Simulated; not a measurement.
# Zn4Se16Al8, RPBE: a self-consistent calculation at fixed positions

Program: an electronic-structure code (development build), plane waves with its own PAW datasets. The cell is a crystal's, with a point defect. It was generated, and needn't be a real material.

## Input

Lengths are in Å, energies in eV and positions fractional. Keys for the starting density, mixing and convergence are left out.

```yaml
crystal:
  lattice:
    - [2.41838, 8.427654, 5.484468]
    - [7.688362, -2.78984, 5.236401]
    - [2.736959, 2.732519, -5.529138]
  atoms:
    - { symbol: Zn, position: [0.997181, 0.006245, 0.003315] }
    - { symbol: Zn, position: [0.994144, 0.498472, 0.496517] }
    - { symbol: Zn, position: [0.502611, 0.247104, 0.752756] }
    - { symbol: Zn, position: [0.49702, 0.749735, 0.241073] }
    - { symbol: Se, position: [0.375197, 0.440395, 0.318613] }
    - { symbol: Al, position: [0.380007, 0.939164, 0.803136] }
    - { symbol: Al, position: [0.884654, 0.18855, 0.562625] }
    - { symbol: Al, position: [0.879585, 0.691492, 0.076562] }
    - { symbol: Se, position: [0.186551, 0.106227, 0.022074] }
    - { symbol: Se, position: [0.186998, 0.602333, 0.527603] }
    - { symbol: Se, position: [0.691159, 0.350013, 0.783407] }
    - { symbol: Se, position: [0.690914, 0.848119, 0.275135] }
    - { symbol: Se, position: [0.307246, 0.405196, 0.975934] }
    - { symbol: Se, position: [0.305136, 0.910861, 0.4815] }
    - { symbol: Se, position: [0.806988, 0.164419, 0.216735] }
    - { symbol: Se, position: [0.811051, 0.652753, 0.72511] }
    - { symbol: Se, position: [0.433181, 0.220146, 0.404953] }
    - { symbol: Se, position: [0.432632, 0.718836, 0.886716] }
    - { symbol: Se, position: [0.938306, 0.473836, 0.146251] }
    - { symbol: Se, position: [0.945171, 0.962949, 0.645888] }
    - { symbol: Se, position: [0.069627, 0.277608, 0.618571] }
    - { symbol: Se, position: [0.071591, 0.775001, 0.113284] }
    - { symbol: Al, position: [0.562564, 0.029991, 0.848384] }
    - { symbol: Se, position: [0.555898, 0.527482, 0.361045] }
    - { symbol: Al, position: [0.247498, 0.12726, 0.384616] }
    - { symbol: Al, position: [0.243494, 0.625854, 0.868591] }
    - { symbol: Al, position: [0.746728, 0.369783, 0.13694] }
    - { symbol: Al, position: [0.74699, 0.863633, 0.610861] }
kpoints:
  mp_grid: { grid: [2, 2, 3], shift: [0.5, 0.0, 0.0] }
magnetization:
  spin_polarized: false
scf:
  occupations: { method: fermi_dirac, width: 0.061 }
  lower_state_search: "off"
hamiltonian:
  pseudopotentials: { kind: paw }
  xc: rpbe
basis:
  ecutwfc: 420
```

## Result

- Free energy: -105233.1015 eV per cell, -3758.3251 eV per atom (its zero depends on the PAW datasets)
- Energy extrapolated to zero smearing: -105233.0929 eV per cell
- Valence electrons: 328
- k-points at the start of the run: 6
- Spin: not polarised

Electrons near each atom are the smooth valence density's integral over a sphere (radii in Å: Zn 1.40, Se 1.40, Al 1.40). The spheres may overlap, only waves up to 11 Å⁻¹ are summed, and the values aren't ionic charges.

| Atom | Electrons |
|---|---|
| Zn 1 | 11.41 |
| Zn 2 | 11.42 |
| Zn 3 | 11.52 |
| Zn 4 | 11.34 |
| Se 5 | 15.33 |
| Al 6 | 2.56 |
| Al 7 | 2.34 |
| Al 8 | 2.52 |
| Se 9 | 15.16 |
| Se 10 | 15.21 |
| Se 11 | 15.17 |
| Se 12 | 15.25 |
| Se 13 | 15.19 |
| Se 14 | 15.27 |
| Se 15 | 15.31 |
| Se 16 | 15.23 |
| Se 17 | 15.26 |
| Se 18 | 15.28 |
| Se 19 | 15.30 |
| Se 20 | 15.22 |
| Se 21 | 15.25 |
| Se 22 | 15.24 |
| Al 23 | 2.26 |
| Se 24 | 15.28 |
| Al 25 | 2.41 |
| Al 26 | 2.42 |
| Al 27 | 2.50 |
| Al 28 | 2.41 |

Long-wave Fourier components of the smooth valence density, as its integral over the cell times exp(-iG·r), in electrons:

| h k l | d, Å | Re | Im |
|---|---|---|---|
| 1 0 0 | 10.035 | 4.04 | -16.9 |
| 0 1 0 | 9.155 | -25.7 | -3.11 |
| 1 1 0 | 7.761 | 15.3 | 4.06 |
| 0 0 1 | 6.547 | -12.2 | -18.2 |
| 1 -1 0 | 6.072 | 22.4 | 0.43 |
| 0 1 -1 | 6.064 | 1.50 | -1.99 |
| 1 0 1 | 5.611 | 8.51 | 17.9 |
| 1 1 -1 | 5.474 | 12.6 | -12.1 |
| 1 0 -1 | 5.364 | 13.7 | -13.0 |
| 2 0 0 | 5.018 | 22.2 | 24.7 |
| 1 -1 1 | 4.946 | 37.9 | -2.72 |
| 2 1 0 | 4.931 | -3.19 | -2.93 |
| 0 1 1 | 4.804 | 24.6 | 5.05 |
| 1 1 1 | 4.638 | 21.8 | -6.92 |

This state isn't known to be the ground state.
